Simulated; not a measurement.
# Sr4Ga4H4Si4, r2SCAN: a self-consistent calculation at fixed positions

Program: an electronic-structure code (development build), plane waves with its own PAW datasets. The cell is a slab in vacuum. It was generated, and needn't be a real material.

## Input

Lengths are in Å, energies in eV and positions fractional. Keys for the starting density, mixing and convergence are left out.

```yaml
crystal:
  lattice:
    - [7.29662, 0.0, 0.0]
    - [0.228786, -5.005064, 0.0]
    - [0.0, 0.0, 23.40129555]
  atoms:
    - { symbol: Sr, position: [0.233391, 0.981326, 0.3675114] }
    - { symbol: Sr, position: [0.767166, 0.961116, 0.45458744] }
    - { symbol: Sr, position: [0.243052, 0.926613, 0.54720807] }
    - { symbol: Sr, position: [0.764061, 0.918413, 0.63097618] }
    - { symbol: Ga, position: [0.566083, 0.554131, 0.36808691] }
    - { symbol: Ga, position: [0.080826, 0.519995, 0.45479221] }
    - { symbol: Ga, position: [0.59486, 0.502053, 0.54632792] }
    - { symbol: Ga, position: [0.08513, 0.489587, 0.63669968] }
    - { symbol: H, position: [0.574461, 0.900313, 0.36322775] }
    - { symbol: H, position: [0.091843, 0.863072, 0.45534904] }
    - { symbol: H, position: [0.613341, 0.836585, 0.54484065] }
    - { symbol: H, position: [0.076824, 0.814188, 0.63677225] }
    - { symbol: Si, position: [0.915961, 0.455655, 0.36366675] }
    - { symbol: Si, position: [0.401008, 0.404975, 0.45335091] }
    - { symbol: Si, position: [0.920182, 0.429399, 0.53594214] }
    - { symbol: Si, position: [0.436924, 0.370973, 0.63405923] }
kpoints:
  mp_grid: { grid: [3, 4, 1], shift: [0.0, 0.5, 0.0] }
magnetization:
  spin_polarized: false
scf:
  occupations: { method: fermi_dirac }
  lower_state_search: "off"
hamiltonian:
  pseudopotentials: { kind: paw }
  xc: r2scan
efield:
  axis: 3
  dipole_correction: true
  amplitude: 0.268
basis:
  ecutwfc: 500
```

## Result

- Free energy: -32003.3486 eV per cell, -2000.2093 eV per atom (its zero depends on the PAW datasets)
- Energy extrapolated to zero smearing: -32003.2120 eV per cell
- Valence electrons: 112
- k-points at the start of the run: 6
- Spin: not polarised

Electrons near each atom are the smooth valence density's integral over a sphere (radii in Å: Sr 1.40, Ga 1.40, H 0.66, Si 1.40). The spheres may overlap, only waves up to 11 Å⁻¹ are summed, and the values aren't ionic charges.

| Atom | Electrons |
|---|---|
| Sr 1 | 8.01 |
| Sr 2 | 8.04 |
| Sr 3 | 8.02 |
| Sr 4 | 8.03 |
| Ga 5 | 12.03 |
| Ga 6 | 12.45 |
| Ga 7 | 12.27 |
| Ga 8 | 12.04 |
| H 9 | 0.65 |
| H 10 | 0.71 |
| H 11 | 0.70 |
| H 12 | 0.71 |
| Si 13 | 3.09 |
| Si 14 | 3.28 |
| Si 15 | 3.39 |
| Si 16 | 3.06 |

Long-wave Fourier components of the smooth valence density, as the integral over the cell of the density times exp(-iG·r), in electrons:

| h k l | d, Å | Re | Im |
|---|---|---|---|
| 0 0 1 | 23.401 | -90.0 | 0.00 |
| 0 0 2 | 11.701 | 39.2 | 0.23 |
| 0 0 3 | 7.800 | 7.77 | -0.69 |
| 1 0 0 | 7.289 | 2.92 | -0.23 |
| 1 0 1 | 6.959 | -3.20 | 7.41 |
| 1 0 -1 | 6.959 | -1.48 | -7.87 |
| 1 0 2 | 6.187 | 2.86 | -6.16 |
| 1 0 -2 | 6.187 | -0.42 | 8.55 |
| 0 0 4 | 5.850 | -26.0 | 0.99 |
| 1 0 3 | 5.326 | -2.88 | -4.95 |
| 1 0 -3 | 5.326 | 1.52 | 1.40 |
| 0 1 0 | 5.005 | -24.2 | 11.2 |
| 0 1 1 | 4.894 | 21.2 | -10.3 |
| 0 1 -1 | 4.894 | 17.7 | -7.90 |

This state isn't known to be the ground state.
